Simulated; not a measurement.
# Na16F15O, r2SCAN: a self-consistent calculation at fixed positions

Program: an electronic-structure code (development build), plane waves with its own PAW datasets. The cell is a crystal's, with a point defect. It was generated, and needn't be a real material.

## Input

Lengths are in Å, energies in eV and positions fractional. Keys for the starting density, mixing and convergence are left out.

```yaml
crystal:
  lattice:
    - [-4.62447285, 4.62447285, 4.62447285]
    - [4.62447285, -4.62447285, 4.62447285]
    - [4.62447285, 4.62447285, -4.62447285]
  atoms:
    - { symbol: Na, position: [0.990009058, 0.990009058, 0.0] }
    - { symbol: Na, position: [0.990009058, 0.25, 0.740009058] }
    - { symbol: Na, position: [0.0, 0.5, 0.5] }
    - { symbol: Na, position: [0.0, 0.75, 0.25] }
    - { symbol: Na, position: [0.25, 0.990009058, 0.740009058] }
    - { symbol: Na, position: [0.25, 0.25, 0.5] }
    - { symbol: Na, position: [0.25, 0.509990942, 0.259990942] }
    - { symbol: Na, position: [0.25, 0.75, 0.0] }
    - { symbol: Na, position: [0.5, 0.0, 0.5] }
    - { symbol: Na, position: [0.509990942, 0.25, 0.259990942] }
    - { symbol: Na, position: [0.509990942, 0.509990942, 0.0] }
    - { symbol: Na, position: [0.5, 0.75, 0.75] }
    - { symbol: Na, position: [0.75, 0.0, 0.25] }
    - { symbol: Na, position: [0.75, 0.25, 0.0] }
    - { symbol: Na, position: [0.75, 0.5, 0.75] }
    - { symbol: Na, position: [0.75, 0.75, 0.5] }
    - { symbol: F, position: [0.5, 0.5, 0.5] }
    - { symbol: F, position: [0.5, 0.75, 0.25] }
    - { symbol: F, position: [0.5, 0.0, 0.0] }
    - { symbol: F, position: [0.5, 0.25, 0.75] }
    - { symbol: F, position: [0.75, 0.5, 0.25] }
    - { symbol: F, position: [0.75, 0.75, 0.0] }
    - { symbol: F, position: [0.75, 0.0, 0.75] }
    - { symbol: F, position: [0.75, 0.25, 0.5] }
    - { symbol: F, position: [0.0, 0.5, 0.0] }
    - { symbol: F, position: [0.0, 0.75, 0.75] }
    - { symbol: F, position: [0.0, 0.0, 0.5] }
    - { symbol: F, position: [0.0, 0.25, 0.25] }
    - { symbol: F, position: [0.25, 0.5, 0.75] }
    - { symbol: F, position: [0.25, 0.75, 0.5] }
    - { symbol: F, position: [0.25, 0.0, 0.25] }
    - { symbol: O, position: [0.25, 0.25, 0.0], spin: 1.0 }
kpoints:
  mp_grid: { grid: [3, 3, 3], shift: [0.5, 0.5, 0.5] }
magnetization:
  spin_polarized: true
scf:
  occupations: { method: fermi_dirac }
hamiltonian:
  pseudopotentials: { kind: paw }
  xc: r2scan
basis:
  ecutwfc: 500
```

## Result

- Free energy: -36576.6217 eV per cell, -1143.0194 eV per atom (its zero depends on the PAW datasets)
- Energy extrapolated to zero smearing: -36576.6216 eV per cell
- Valence electrons: 255
- k-points at the start of the run: 14 (the crystal's symmetry wasn't imposed)
- Spin: collinear

Electrons near each atom are the smooth valence density's integral over a sphere (radii in Å: Na 1.40, F 0.96, O 0.95). The spheres may overlap, only waves up to 11 Å⁻¹ are summed, and the values aren't ionic charges. The spin moments are the program's own, from other spheres that don't overlap.

| Atom | Electrons | Spin moment, μB |
|---|---|---|
| Na 1 | 8.44 | 0.01 |
| Na 2 | 8.47 | 0.00 |
| Na 3 | 8.44 | 0.00 |
| Na 4 | 8.44 | 0.00 |
| Na 5 | 8.47 | 0.00 |
| Na 6 | 8.44 | 0.00 |
| Na 7 | 8.47 | 0.00 |
| Na 8 | 8.44 | 0.00 |
| Na 9 | 8.44 | 0.00 |
| Na 10 | 8.47 | 0.00 |
| Na 11 | 8.44 | 0.01 |
| Na 12 | 8.44 | 0.00 |
| Na 13 | 8.44 | 0.00 |
| Na 14 | 8.44 | 0.00 |
| Na 15 | 8.44 | 0.00 |
| Na 16 | 8.44 | 0.00 |
| F 17 | 6.75 | 0.00 |
| F 18 | 6.75 | 0.00 |
| F 19 | 6.75 | 0.00 |
| F 20 | 6.75 | 0.00 |
| F 21 | 6.75 | 0.00 |
| F 22 | 6.76 | 0.00 |
| F 23 | 6.75 | 0.00 |
| F 24 | 6.76 | 0.00 |
| F 25 | 6.75 | 0.00 |
| F 26 | 6.75 | 0.00 |
| F 27 | 6.75 | 0.00 |
| F 28 | 6.75 | 0.00 |
| F 29 | 6.75 | 0.00 |
| F 30 | 6.76 | 0.00 |
| F 31 | 6.75 | 0.00 |
| O 32 | 5.42 | 0.88 |

Long-wave Fourier components of the smooth valence density, as its integral over the cell times exp(-iG·r), in electrons:

| h k l | d, Å | Re | Im |
|---|---|---|---|
| 0 0 1 | 6.540 | -3.07 | 0.00 |
| 0 1 0 | 6.540 | 0.00 | 3.03 |
| 0 1 -1 | 6.540 | 0.00 | 3.03 |
| 1 0 0 | 6.540 | 0.00 | 3.03 |
| 1 0 -1 | 6.540 | 0.00 | 3.03 |
| 1 -1 0 | 6.540 | -3.07 | 0.00 |
| 1 1 -1 | 4.625 | 0.82 | 0.00 |
| 1 -1 1 | 4.625 | -1.03 | 0.00 |
| 1 -1 -1 | 4.625 | -1.03 | 0.00 |
| 0 1 1 | 3.776 | 0.00 | 2.82 |
| 0 1 -2 | 3.776 | 0.00 | 2.82 |
| 0 2 -1 | 3.776 | 2.71 | 0.00 |
| 1 0 1 | 3.776 | 0.00 | 2.82 |
| 1 0 -2 | 3.776 | 0.00 | 2.82 |

This state isn't known to be the ground state.
